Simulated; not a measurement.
# Ta2F7SrLi2, r2SCAN: a self-consistent calculation at fixed positions

Program: an electronic-structure code (development build), plane waves with its own PAW datasets. The cell is a known structure type with other elements put in, at an estimated volume, with no exact symmetry. It was generated, and needn't be a real material.

## Input

Lengths are in Å, energies in eV and positions fractional. Keys for the starting density, mixing and convergence are left out.

```yaml
crystal:
  lattice:
    - [0.02443823, 4.02638056, -0.16658353]
    - [4.24032807, 0.02443823, 0.08335969]
    - [1.94033345, 2.40919333, -9.95586009]
  atoms:
    - { symbol: Ta, position: [0.359209, 0.414767, 0.237755] }
    - { symbol: Ta, position: [0.643338, 0.649095, 0.76333] }
    - { symbol: F, position: [0.319269, 0.250706, 0.443919] }
    - { symbol: F, position: [0.690156, 0.688993, 0.565821] }
    - { symbol: F, position: [0.552178, 0.112474, 0.811022] }
    - { symbol: F, position: [0.109387, 0.514381, 0.814651] }
    - { symbol: F, position: [0.447902, 0.942688, 0.188744] }
    - { symbol: F, position: [0.915487, 0.398022, 0.203318] }
    - { symbol: Sr, position: [0.024018, 0.965068, 0.006766] }
    - { symbol: F, position: [0.543731, 0.511152, 0.988195] }
    - { symbol: Li, position: [0.75124, 0.201418, 0.487073] }
    - { symbol: Li, position: [0.234414, 0.697253, 0.502125] }
kpoints:
  mp_grid: { grid: [5, 4, 2], shift: [0.5, 0.0, 0.5] }
magnetization:
  spin_polarized: false
scf:
  occupations: { method: fermi_dirac }
  lower_state_search: "off"
hamiltonian:
  pseudopotentials: { kind: paw }
  xc: r2scan
basis:
  ecutwfc: 500
```

## Result

- Free energy: -29526.4967 eV per cell, -2460.5414 eV per atom (its zero depends on the PAW datasets)
- Energy extrapolated to zero smearing: -29526.3293 eV per cell
- Valence electrons: 91
- k-points at the start of the run: 20
- Spin: not polarised

Electrons near each atom are the smooth valence density's integral over a sphere (radii in Å: Ta 1.40, F 0.96, Sr 1.40, Li 1.40). The spheres may overlap, only waves up to 11 Å⁻¹ are summed, and the values aren't ionic charges.

| Atom | Electrons |
|---|---|
| Ta 1 | 11.43 |
| Ta 2 | 11.29 |
| F 3 | 6.77 |
| F 4 | 6.78 |
| F 5 | 6.77 |
| F 6 | 6.78 |
| F 7 | 6.77 |
| F 8 | 6.83 |
| Sr 9 | 7.98 |
| F 10 | 6.74 |
| Li 11 | 2.87 |
| Li 12 | 2.80 |

Long-wave Fourier components of the smooth valence density, as its integral over the cell times exp(-iG·r), in electrons:

| h k l | d, Å | Re | Im |
|---|---|---|---|
| 0 0 1 | 9.884 | 9.24 | 0.08 |
| 0 0 2 | 4.942 | -11.1 | 1.41 |
| 0 1 0 | 4.178 | -15.8 | -0.91 |
| 0 1 1 | 4.110 | -13.1 | -0.09 |
| 1 0 1 | 3.999 | -12.1 | -0.93 |
| 1 0 0 | 3.876 | -16.3 | 0.00 |
| 0 1 -1 | 3.631 | 13.9 | 2.06 |
| 1 0 2 | 3.559 | 13.5 | -0.37 |
| 0 1 2 | 3.501 | 17.9 | 0.50 |
| 1 0 -1 | 3.313 | 14.2 | 1.37 |
| 0 0 3 | 3.295 | -21.2 | 2.20 |
| 0 1 -2 | 2.950 | -0.28 | 3.92 |
| 1 0 3 | 2.938 | 4.42 | 2.35 |
| 1 1 1 | 2.936 | 8.97 | -3.79 |

This state isn't known to be the ground state.
